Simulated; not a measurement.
# NbPd3, PBEsol +U: a self-consistent calculation at fixed positions

Program: an electronic-structure code (development build), plane waves with its own PAW datasets. The cell is strained, with displaced atoms. It was generated, and needn't be a real material.

## Input

Lengths are in Å, energies in eV and positions fractional. Keys for the starting density, mixing and convergence are left out.

```yaml
crystal:
  lattice:
    - [0.025832, 3.920118, -0.05746]
    - [3.879774, 0.025832, 0.020498]
    - [1.931982, 2.031343, -4.035154]
  atoms:
    - { symbol: Nb, position: [0.078398, 0.945397, 0.958857], spin: 1, spin_axis: [0.00678, -0.97101, -0.23895] }
    - { symbol: Pd, position: [0.744615, 0.295412, 0.442315], spin: 1, spin_axis: [0.94777, -0.18973, 0.2564] }
    - { symbol: Pd, position: [0.226395, 0.698066, 0.549297], spin: 1, spin_axis: [0.76488, 0.57049, -0.29916] }
    - { symbol: Pd, position: [0.479545, 0.483248, 0.003304], spin: 1, spin_axis: [0.22739, -0.93895, -0.25822] }
kpoints:
  mp_grid: { grid: [5, 5, 5], shift: [0.0, 0.0, 0.5] }
magnetization:
  noncollinear: true
  spin_orbit: false
scf:
  occupations: { method: fermi_dirac }
hamiltonian:
  pseudopotentials: { kind: paw }
  xc: pbesol
  hubbard:
    projectors: all-electron-ortho-atomic
    sites: [{ species: Nb, l: d, u_eff: 2.56 }]
basis:
  ecutwfc: 420
```

## Result

- Free energy: -25212.8985 eV per cell, -6303.2246 eV per atom (its zero depends on the PAW datasets)
- Energy extrapolated to zero smearing: -25212.8690 eV per cell
- Valence electrons: 67
- k-points at the start of the run: 125
- Spin: spinor wavefunctions, with every site's spin moment under 0.01 μB

Electrons near each atom are the smooth valence density's integral over a sphere (radii in Å: Nb 1.40, Pd 1.40). The spheres may overlap, only waves up to 11 Å⁻¹ are summed, and the values aren't ionic charges.

| Atom | Electrons |
|---|---|
| Nb 1 | 11.54 |
| Pd 2 | 17.58 |
| Pd 3 | 17.60 |
| Pd 4 | 17.63 |

Eigenvalues of the Hubbard occupation matrices (spin and orbital together):

- Nb 1 4d: 0.38 0.38 0.41 0.41 0.43 0.43 0.47 0.47 0.54 0.54

Long-wave Fourier components of the smooth valence density, as its integral over the cell times exp(-iG·r), in electrons:

| h k l | d, Å | Re | Im |
|---|---|---|---|
| 0 0 1 | 4.015 | -3.97 | 1.27 |
| 1 0 1 | 3.563 | 1.91 | -2.45 |
| 0 1 0 | 3.508 | -13.4 | 1.14 |
| 1 0 0 | 3.482 | -4.47 | -5.24 |
| 0 1 1 | 3.478 | -7.26 | 3.32 |
| 1 1 1 | 2.776 | -4.83 | 0.00 |
| 1 -1 0 | 2.739 | -6.00 | -5.71 |
| 1 1 2 | 2.297 | 29.8 | 6.14 |
| 1 -1 1 | 2.292 | 27.4 | -1.08 |
| 1 1 0 | 2.269 | 29.3 | 3.15 |
| 1 0 2 | 2.241 | -14.0 | -2.10 |
| 1 -1 -1 | 2.233 | 27.7 | -2.79 |
| 0 1 -1 | 2.214 | 6.14 | -0.69 |
| 0 1 2 | 2.192 | 0.47 | 3.25 |

This state isn't known to be the ground state.
